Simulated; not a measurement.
# Ir2Hg4, a composed functional: a self-consistent calculation at fixed positions

Program: an electronic-structure code (development build), plane waves with its own PAW datasets. The cell is a known structure type with other elements put in, at an estimated volume. It was generated, and needn't be a real material.

## Input

Lengths are in Å, energies in eV and positions fractional. Keys for the starting density, mixing and convergence are left out.

```yaml
crystal:
  lattice:
    - [5.79361572, 0.0, 0.0]
    - [0.0, 6.49368049, 0.0]
    - [0.0, 0.0, 3.17582047]
  atoms:
    - { symbol: Ir, position: [0.0, 0.0, 0.0] }
    - { symbol: Ir, position: [0.5, 0.5, 0.5] }
    - { symbol: Hg, position: [0.1875, 0.3579, 0.0027] }
    - { symbol: Hg, position: [0.8125, 0.6421, 0.0027] }
    - { symbol: Hg, position: [0.3125, 0.8579, 0.5027] }
    - { symbol: Hg, position: [0.6875, 0.1421, 0.5027] }
kpoints:
  mp_grid: { grid: [3, 3, 6], shift: [0.5, 0.5, 0.0] }
magnetization:
  spin_polarized: false
scf:
  occupations: { method: fermi_dirac }
  lower_state_search: "off"
hamiltonian:
  pseudopotentials: { kind: paw }
  xc: { exchange: rpw86, correlation: lyp }
basis:
  ecutwfc: 420
```

## Result

- Free energy: -79510.5616 eV per cell, -13251.7603 eV per atom (its zero depends on the PAW datasets)
- Energy extrapolated to zero smearing: -79510.4937 eV per cell
- Valence electrons: 114
- k-points at the start of the run: 16
- Spin: not polarised

Electrons near each atom are the smooth valence density's integral over a sphere (radii in Å: Ir 1.40, Hg 1.40). The spheres may overlap, only waves up to 11 Å⁻¹ are summed, and the values aren't ionic charges.

| Atom | Electrons |
|---|---|
| Ir 1 | 16.21 |
| Ir 2 | 16.21 |
| Hg 3 | 18.85 |
| Hg 4 | 18.85 |
| Hg 5 | 18.85 |
| Hg 6 | 18.85 |

Long-wave Fourier components of the smooth valence density, as its integral over the cell times exp(-iG·r), in electrons:

| h k l | d, Å | Re | Im |
|---|---|---|---|
| 1 1 0 | 4.323 | 11.0 | 0.00 |
| 1 -1 0 | 4.323 | 11.0 | 0.00 |
| 0 2 0 | 3.247 | 10.2 | 0.00 |
| 2 0 0 | 2.897 | -15.0 | 0.00 |
| 0 1 1 | 2.853 | -11.0 | 0.51 |
| 0 1 -1 | 2.853 | -11.0 | -0.51 |
| 1 2 0 | 2.832 | 42.8 | 0.00 |
| 1 -2 0 | 2.832 | -42.8 | 0.00 |
| 1 0 1 | 2.785 | 36.4 | -0.30 |
| 1 0 -1 | 2.785 | 36.4 | 0.30 |
| 2 1 0 | 2.646 | -24.5 | 0.00 |
| 2 -1 0 | 2.646 | 24.5 | 0.00 |
| 1 1 1 | 2.559 | -30.9 | 0.52 |
| 1 1 -1 | 2.559 | -30.9 | -0.52 |

This state isn't known to be the ground state.
